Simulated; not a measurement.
# Pa4, a composed functional: a self-consistent calculation at fixed positions

Program: an electronic-structure code (development build), plane waves with its own PAW datasets. The cell is a known structure type with other elements put in, then strained and with its atoms displaced. It was generated, and needn't be a real material.

## Input

Lengths are in Å, energies in eV and positions fractional. Keys for the starting density, mixing and convergence are left out.

```yaml
crystal:
  lattice:
    - [1.65551, 2.885153, -0.002614]
    - [-1.605241, 2.856131, -0.026355]
    - [0.076883, -0.054163, 10.56409]
  atoms:
    - { symbol: Pa, position: [0.021344, 0.014984, 0.002544] }
    - { symbol: Pa, position: [0.982228, 0.017526, 0.498593] }
    - { symbol: Pa, position: [0.33502, 0.3355, 0.739849] }
    - { symbol: Pa, position: [0.651244, 0.662583, 0.243145] }
kpoints:
  mp_grid: { grid: [6, 6, 2], shift: [0.5, 0.0, 0.0] }
magnetization:
  spin_polarized: false
scf:
  occupations: { method: fermi_dirac }
  lower_state_search: "off"
hamiltonian:
  pseudopotentials: { kind: paw }
  xc:
    exchange: { pbe: { weight: 1.0, kappa: 0.732, mu: 0.1029 } }
    correlation: { pbe: { weight: 1.0, beta: 0.0477 } }
basis:
  ecutwfc: 420
```

## Result

- Free energy: -53679.6471 eV per cell, -13419.9118 eV per atom (its zero depends on the PAW datasets)
- Energy extrapolated to zero smearing: -53679.5036 eV per cell
- Valence electrons: 52
- k-points at the start of the run: 36
- Spin: not polarised

Electrons near each atom are the smooth valence density's integral over a sphere (radii in Å: Pa 1.40). The spheres may overlap, only waves up to 11 Å⁻¹ are summed, and the values aren't ionic charges.

| Atom | Electrons |
|---|---|
| Pa 1 | 10.01 |
| Pa 2 | 10.02 |
| Pa 3 | 10.00 |
| Pa 4 | 10.02 |

Long-wave Fourier components of the smooth valence density, as its integral over the cell times exp(-iG·r), in electrons:

| h k l | d, Å | Re | Im |
|---|---|---|---|
| 0 0 1 | 10.563 | -0.25 | -0.31 |
| 0 0 2 | 5.281 | 0.11 | -2.12 |
| 0 0 3 | 3.521 | 0.37 | -0.40 |
| 1 1 0 | 2.870 | 4.77 | -1.18 |
| 1 0 0 | 2.857 | 3.80 | -0.29 |
| 0 1 0 | 2.813 | 3.94 | -0.88 |
| 1 1 -1 | 2.777 | 7.19 | -0.86 |
| 1 0 1 | 2.763 | 6.63 | -0.41 |
| 1 1 1 | 2.763 | -7.21 | -1.76 |
| 1 0 -1 | 2.752 | -6.54 | -0.79 |
| 0 1 -1 | 2.731 | -6.56 | 0.48 |
| 0 1 1 | 2.707 | 6.51 | 0.38 |
| 0 0 4 | 2.641 | 14.1 | 1.41 |
| 1 1 -2 | 2.533 | 9.08 | -0.81 |

This state isn't known to be the ground state.
